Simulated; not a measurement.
# N2SiF6P, a composed functional: a self-consistent calculation at fixed positions

Program: an electronic-structure code (development build), plane waves with its own PAW datasets. The cell is a crystal's, with a point defect. It was generated, and needn't be a real material.

## Input

Lengths are in Å, energies in eV and positions fractional. Keys for the starting density, mixing and convergence are left out.

```yaml
crystal:
  lattice:
    - [3.097812, 5.391149, 0.013193]
    - [-3.115746, 5.401503, 0.011944]
    - [0.001036, 0.012034, 5.177217]
  atoms:
    - { symbol: "N", position: [0.338616, 0.325477, 0.346249] }
    - { symbol: "N", position: [0.648633, 0.673085, 0.683941] }
    - { symbol: Si, position: [0.988362, 0.981046, 0.994063] }
    - { symbol: F, position: [0.159194, 0.711406, 0.799226] }
    - { symbol: F, position: [0.113023, 0.136415, 0.763046] }
    - { symbol: F, position: [0.738077, 0.152067, 0.808716] }
    - { symbol: F, position: [0.853164, 0.26076, 0.221879] }
    - { symbol: F, position: [0.268185, 0.890101, 0.186594] }
    - { symbol: F, position: [0.833399, 0.854617, 0.21541] }
    - { symbol: P, position: [0.437424, 0.561002, 0.992765] }
kpoints:
  mp_grid: { grid: [4, 4, 4], shift: [0.0, 0.5, 0.5] }
magnetization:
  spin_polarized: false
scf:
  occupations: { method: cold, width: 0.011 }
  lower_state_search: "off"
hamiltonian:
  pseudopotentials: { kind: paw }
  xc: { exchange: r2scan, correlation: pbe }
basis:
  ecutwfc: 500
```

## Result

- Free energy: -7010.2863 eV per cell, -701.0286 eV per atom (its zero depends on the PAW datasets)
- Energy extrapolated to zero smearing: -7010.2862 eV per cell
- Valence electrons: 61
- k-points at the start of the run: 32
- Spin: not polarised

Electrons near each atom are the smooth valence density's integral over a sphere (radii in Å: N 1.02, Si 1.40, F 0.96, P 1.39). The spheres may overlap, only waves up to 11 Å⁻¹ are summed, and the values aren't ionic charges.

| Atom | Electrons |
|---|---|
| N 1 | 3.99 |
| N 2 | 4.03 |
| Si 3 | 5.27 |
| F 4 | 6.79 |
| F 5 | 6.70 |
| F 6 | 6.80 |
| F 7 | 6.70 |
| F 8 | 6.70 |
| F 9 | 6.68 |
| P 10 | 4.15 |

Long-wave Fourier components of the smooth valence density, as its integral over the cell times exp(-iG·r), in electrons:

| h k l | d, Å | Re | Im |
|---|---|---|---|
| 1 1 0 | 5.396 | 16.8 | -1.20 |
| 0 1 0 | 5.393 | 10.5 | 0.06 |
| 1 0 0 | 5.377 | 8.98 | 0.15 |
| 0 0 1 | 5.177 | 11.0 | 0.50 |
| 1 1 1 | 3.745 | 10.5 | 3.75 |
| 0 1 1 | 3.738 | 4.83 | 0.69 |
| 1 0 1 | 3.735 | 5.74 | 0.69 |
| 0 1 -1 | 3.731 | 4.39 | 4.20 |
| 1 1 -1 | 3.727 | 8.27 | -2.64 |
| 1 0 -1 | 3.724 | 1.26 | -0.90 |
| 1 2 0 | 3.118 | -1.97 | -5.48 |
| 2 1 0 | 3.109 | -1.37 | -1.70 |
| 1 -1 0 | 3.107 | 0.96 | 3.28 |
| 2 2 0 | 2.698 | -10.9 | -3.52 |

This state isn't known to be the ground state.
